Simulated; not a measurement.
# Ru2Be2F8, PBE: a self-consistent calculation at fixed positions

Program: an electronic-structure code (development build), plane waves with its own PAW datasets. The cell is a known structure type with other elements put in, then strained and with its atoms displaced. It was generated, and needn't be a real material.

## Input

Lengths are in Å, energies in eV and positions fractional. Keys for the starting density, mixing and convergence are left out.

```yaml
crystal:
  lattice:
    - [3.66844, -0.006706, -0.002607]
    - [1.846217, -6.550349, -0.001104]
    - [0.003707, 0.000158, -5.23562]
  atoms:
    - { symbol: Ru, position: [0.886632, 0.282127, 0.568767] }
    - { symbol: Ru, position: [0.17427, 0.653233, 0.034395] }
    - { symbol: Be, position: [0.395774, 0.16703, 0.996981] }
    - { symbol: Be, position: [0.591772, 0.824366, 0.517139] }
    - { symbol: F, position: [0.373552, 0.33528, 0.262801] }
    - { symbol: F, position: [0.638174, 0.686246, 0.774383] }
    - { symbol: F, position: [0.362265, 0.369545, 0.821781] }
    - { symbol: F, position: [0.689628, 0.602527, 0.282748] }
    - { symbol: F, position: [0.431756, 0.041242, 0.666401] }
    - { symbol: F, position: [0.553242, 0.9498, 0.170769] }
    - { symbol: F, position: [0.878222, 0.163692, 0.988762] }
    - { symbol: F, position: [0.106813, 0.823058, 0.478693] }
kpoints:
  mp_grid: { grid: [5, 3, 4], shift: [0.0, 0.0, 0.0] }
magnetization:
  spin_polarized: false
scf:
  occupations: { method: fermi_dirac }
  lower_state_search: "off"
hamiltonian:
  pseudopotentials: { kind: paw }
  xc: pbe
basis:
  ecutwfc: 420
```

## Result

- Free energy: -18405.5767 eV per cell, -1533.7981 eV per atom (its zero depends on the PAW datasets)
- Energy extrapolated to zero smearing: -18405.3333 eV per cell
- Valence electrons: 92
- k-points at the start of the run: 31
- Spin: not polarised

Electrons near each atom are the smooth valence density's integral over a sphere (radii in Å: Ru 1.40, Be 1.31, F 0.96). The spheres may overlap, only waves up to 11 Å⁻¹ are summed, and the values aren't ionic charges.

| Atom | Electrons |
|---|---|
| Ru 1 | 14.44 |
| Ru 2 | 14.49 |
| Be 3 | 3.62 |
| Be 4 | 3.56 |
| F 5 | 6.68 |
| F 6 | 6.72 |
| F 7 | 6.75 |
| F 8 | 6.67 |
| F 9 | 6.77 |
| F 10 | 6.74 |
| F 11 | 6.74 |
| F 12 | 6.73 |

Long-wave Fourier components of the smooth valence density, as its integral over the cell times exp(-iG·r), in electrons:

| h k l | d, Å | Re | Im |
|---|---|---|---|
| 0 1 0 | 6.547 | -6.09 | -2.01 |
| 0 0 1 | 5.236 | 2.73 | 1.67 |
| 0 1 -1 | 4.089 | -12.8 | 5.92 |
| 0 1 1 | 4.089 | 2.72 | 10.1 |
| 1 1 0 | 3.536 | 2.28 | 0.72 |
| 1 0 0 | 3.529 | -3.69 | -1.39 |
| 0 2 0 | 3.273 | -15.5 | -4.41 |
| 1 1 1 | 2.932 | 6.88 | 15.5 |
| 1 1 -1 | 2.928 | -6.37 | 14.3 |
| 1 0 1 | 2.928 | -4.92 | -5.74 |
| 1 0 -1 | 2.925 | -2.98 | -8.08 |
| 1 2 0 | 2.813 | -7.66 | -6.38 |
| 1 -1 0 | 2.803 | -6.92 | 4.42 |
| 0 2 -1 | 2.776 | 2.92 | -10.2 |

This state isn't known to be the ground state.
